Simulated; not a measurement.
# NiZrF6, PBE +U with spin-orbit coupling: a self-consistent calculation at fixed positions

Program: an electronic-structure code (development build), plane waves with its own PAW datasets. The cell is a known structure type with other elements put in, at an estimated volume. It was generated, and needn't be a real material.

## Input

Lengths are in Å, energies in eV and positions fractional. Keys for the starting density, mixing and convergence are left out.

```yaml
crystal:
  lattice:
    - [0.0, 4.028791, 4.028791]
    - [4.028791, 0.0, 4.028791]
    - [4.028791, 4.028791, 0.0]
  atoms:
    - { symbol: Ni, position: [0.0, 0.0, 0.0], spin: 2, spin_axis: [0.70711, 0.70711, 0.0] }
    - { symbol: Zr, position: [0.5, 0.5, 0.5] }
    - { symbol: F, position: [0.748, 0.252, 0.252] }
    - { symbol: F, position: [0.252, 0.748, 0.252] }
    - { symbol: F, position: [0.252, 0.748, 0.748] }
    - { symbol: F, position: [0.748, 0.252, 0.748] }
    - { symbol: F, position: [0.252, 0.252, 0.748] }
    - { symbol: F, position: [0.748, 0.748, 0.252] }
kpoints:
  mp_grid: { grid: [4, 4, 4], shift: [0.0, 0.0, 0.0] }
magnetization:
  noncollinear: true
  spin_orbit: true
scf:
  occupations: { method: gaussian, width: 0.0422 }
hamiltonian:
  pseudopotentials: { kind: paw_fr }
  xc: pbe
  hubbard:
    projectors: all-electron-ortho-atomic
    sites: [{ species: Ni, l: d, u_eff: 1.64 }]
basis:
  ecutwfc: 420
```

## Result

- Free energy: -14881.9029 eV per cell, -1860.2379 eV per atom (its zero depends on the PAW datasets)
- Energy extrapolated to zero smearing: -14881.9029 eV per cell
- Valence electrons: 72
- k-points at the start of the run: 18
- Spin: spinor wavefunctions
- Total spin moment of the cell: about (1.4, 1.4, 0.0) μB

Electrons near each atom are the smooth valence density's integral over a sphere (radii in Å: Ni 1.38, Zr 1.40, F 0.96). The spheres may overlap, only waves up to 11 Å⁻¹ are summed, and the values aren't ionic charges. The spin moments are the program's own, under a smooth weight round each atom that overlaps its neighbours', so an atom can show some of a neighbour's spin and they needn't add up to the total.

| Atom | Electrons | Spin moment (x, y, z), μB |
|---|---|---|
| Ni 1 | 17.35 | 1.22, 1.22, 0.00 |
| Zr 2 | 10.55 | 0.02, 0.02, 0.00 |
| F 3 | 6.75 | 0.06, 0.06, 0.00 |
| F 4 | 6.75 | 0.06, 0.06, 0.00 |
| F 5 | 6.75 | 0.06, 0.06, 0.00 |
| F 6 | 6.75 | 0.06, 0.06, 0.00 |
| F 7 | 6.75 | 0.06, 0.06, 0.00 |
| F 8 | 6.75 | 0.06, 0.06, 0.00 |

Eigenvalues of the Hubbard occupation matrices (spin and orbital together):

- Ni 1 3d: 0.12 0.12 1.00 1.00 1.00 1.00 1.00 1.00 1.00 1.00

Long-wave Fourier components of the smooth valence density, as its integral over the cell times exp(-iG·r), in electrons:

| h k l | d, Å | Re | Im |
|---|---|---|---|
| 0 0 1 | 4.652 | 6.72 | 0.00 |
| 0 1 0 | 4.652 | 6.72 | 0.00 |
| 1 0 0 | 4.652 | 6.72 | 0.00 |
| 1 1 1 | 4.652 | 6.72 | 0.00 |
| 0 1 1 | 4.029 | 34.7 | 0.00 |
| 1 0 1 | 4.029 | 34.7 | 0.00 |
| 1 1 0 | 4.029 | 34.7 | 0.00 |
| 0 1 -1 | 2.849 | 7.85 | 0.00 |
| 1 0 -1 | 2.849 | 7.85 | 0.00 |
| 1 1 2 | 2.849 | 7.85 | 0.00 |
| 1 -1 0 | 2.849 | 7.85 | 0.00 |
| 1 2 1 | 2.849 | 7.85 | 0.00 |
| 2 1 1 | 2.849 | 7.85 | 0.00 |
| 0 1 2 | 2.429 | 7.64 | 0.00 |

This state isn't known to be the ground state.
